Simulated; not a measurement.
# Li2O4Mn2, r2SCAN +U: a self-consistent calculation at fixed positions

Program: an electronic-structure code (development build), plane waves with its own PAW datasets. The cell is a known structure type with other elements put in, at an estimated volume. It was generated, and needn't be a real material.

## Input

Lengths are in Å, energies in eV and positions fractional. Keys for the starting density, mixing and convergence are left out.

```yaml
crystal:
  lattice:
    - [1.4487647, 2.50933657, 0.0]
    - [4.34629409, -2.50933657, 0.0]
    - [0.0, -1.6728877, 4.84231093]
  atoms:
    - { symbol: Li, position: [0.0, 0.0, 0.0] }
    - { symbol: Li, position: [0.5, 0.5, 0.0] }
    - { symbol: O, position: [0.351, 0.883, 0.702] }
    - { symbol: O, position: [0.851, 0.383, 0.702] }
    - { symbol: O, position: [0.149, 0.617, 0.298] }
    - { symbol: O, position: [0.649, 0.117, 0.298] }
    - { symbol: Mn, position: [0.25, 0.25, 0.5], spin: 4.5 }
    - { symbol: Mn, position: [0.75, 0.75, 0.5], spin: 4.5 }
kpoints:
  mp_grid: { grid: [6, 4, 4], shift: [0.0, 0.0, 0.0] }
magnetization:
  spin_polarized: true
scf:
  occupations: { method: fermi_dirac, width: 0.0413 }
hamiltonian:
  pseudopotentials: { kind: paw }
  xc: r2scan
  hubbard:
    projectors: atomic
    sites: [{ species: Mn, l: d, u: 6.76, j: 0.55 }]
basis:
  ecutwfc: 500
```

## Result

- Free energy: -10491.7719 eV per cell, -1311.4715 eV per atom (its zero depends on the PAW datasets)
- Energy extrapolated to zero smearing: -10491.7643 eV per cell
- Valence electrons: 60
- k-points at the start of the run: 52
- Spin: collinear
- Total spin moment of the cell: about 8.0 μB

Electrons near each atom are the smooth valence density's integral over a sphere (radii in Å: Li 1.40, O 0.95, Mn 1.40). The spheres may overlap, only waves up to 11 Å⁻¹ are summed, and the values aren't ionic charges. The spin moments are the program's own, from other spheres that don't overlap.

| Atom | Electrons | Spin moment, μB |
|---|---|---|
| Li 1 | 3.05 | 0.01 |
| Li 2 | 3.05 | 0.01 |
| O 3 | 5.84 | -0.10 |
| O 4 | 5.84 | -0.10 |
| O 5 | 5.84 | -0.10 |
| O 6 | 5.84 | -0.10 |
| Mn 7 | 15.61 | 3.60 |
| Mn 8 | 15.61 | 3.60 |

Long-wave Fourier components of the smooth valence density, as the integral over the cell of the density times exp(-iG·r), in electrons:

| h k l | d, Å | Re | Im |
|---|---|---|---|
| 0 0 1 | 4.842 | -27.0 | 0.00 |
| 1 -1 -1 | 2.473 | -13.2 | 0.00 |
| 1 1 0 | 2.473 | -13.2 | 0.00 |
| 0 2 0 | 2.473 | -13.2 | 0.00 |
| 0 0 2 | 2.421 | 8.58 | 0.00 |
| 1 1 -1 | 2.372 | 6.04 | 0.00 |
| 1 -1 0 | 2.372 | 6.04 | 0.00 |
| 0 2 1 | 2.372 | 6.04 | 0.00 |
| 1 1 1 | 2.064 | 30.4 | 0.00 |
| 1 -1 -2 | 2.064 | 30.4 | 0.00 |
| 0 2 -1 | 2.064 | 30.4 | 0.00 |
| 1 -1 1 | 1.899 | -5.91 | 0.00 |
| 1 1 -2 | 1.899 | -5.91 | 0.00 |
| 0 2 2 | 1.899 | -5.91 | 0.00 |

This state isn't known to be the ground state.
